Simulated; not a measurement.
# ZrCo3B2, r2SCAN: a self-consistent calculation at fixed positions

Program: an electronic-structure code (development build), plane waves with its own PAW datasets. The cell is strained, with displaced atoms. It was generated, and needn't be a real material.

## Input

Lengths are in Å, energies in eV and positions fractional. Keys for the starting density, mixing and convergence are left out.

```yaml
crystal:
  lattice:
    - [2.409021, 4.041285, 0.032611]
    - [-2.322666, 3.991427, -0.045245]
    - [0.048718, -0.004564, 2.974566]
  atoms:
    - { symbol: Zr, position: [0.990682, 0.007678, 0.032376] }
    - { symbol: Co, position: [0.498989, 0.51222, 0.500629] }
    - { symbol: Co, position: [0.492872, 0.017848, 0.496293] }
    - { symbol: Co, position: [0.991326, 0.502006, 0.513018] }
    - { symbol: B, position: [0.345514, 0.321302, 0.997534] }
    - { symbol: B, position: [0.663538, 0.690672, 0.010197] }
kpoints:
  mp_grid: { grid: [5, 5, 6], shift: [0.0, 0.5, 0.0] }
magnetization:
  spin_polarized: false
scf:
  occupations: { method: fermi_dirac, width: 0.0259 }
  lower_state_search: "off"
hamiltonian:
  pseudopotentials: { kind: paw }
  xc: r2scan
basis:
  ecutwfc: 500
```

## Result

- Free energy: -19905.1224 eV per cell, -3317.5204 eV per atom (its zero depends on the PAW datasets)
- Energy extrapolated to zero smearing: -19905.1199 eV per cell
- Valence electrons: 69
- k-points at the start of the run: 76
- Spin: not polarised

Electrons near each atom are the smooth valence density's integral over a sphere (radii in Å: Zr 1.40, Co 1.39, B 1.15). The spheres may overlap, only waves up to 11 Å⁻¹ are summed, and the values aren't ionic charges.

| Atom | Electrons |
|---|---|
| Zr 1 | 10.25 |
| Co 2 | 17.89 |
| Co 3 | 18.13 |
| Co 4 | 17.85 |
| B 5 | 3.39 |
| B 6 | 3.38 |

Long-wave Fourier components of the smooth valence density, as its integral over the cell times exp(-iG·r), in electrons:

| h k l | d, Å | Re | Im |
|---|---|---|---|
| 1 0 0 | 4.114 | -8.58 | 0.59 |
| 0 1 0 | 4.037 | -8.04 | -0.65 |
| 1 1 0 | 4.016 | -8.57 | -0.42 |
| 0 0 1 | 2.973 | -29.3 | -0.48 |
| 1 0 1 | 2.441 | 14.6 | 0.52 |
| 0 1 -1 | 2.429 | 14.7 | 2.18 |
| 1 1 -1 | 2.394 | 14.2 | 2.06 |
| 1 1 1 | 2.385 | 14.2 | -0.84 |
| 1 0 -1 | 2.380 | 14.2 | -0.05 |
| 1 -1 0 | 2.365 | -4.97 | -1.10 |
| 0 1 1 | 2.361 | 14.3 | -1.96 |
| 2 1 0 | 2.351 | -5.00 | -0.49 |
| 1 2 0 | 2.309 | -4.87 | 3.51 |
| 2 0 0 | 2.057 | 32.0 | 2.49 |

This state isn't known to be the ground state.
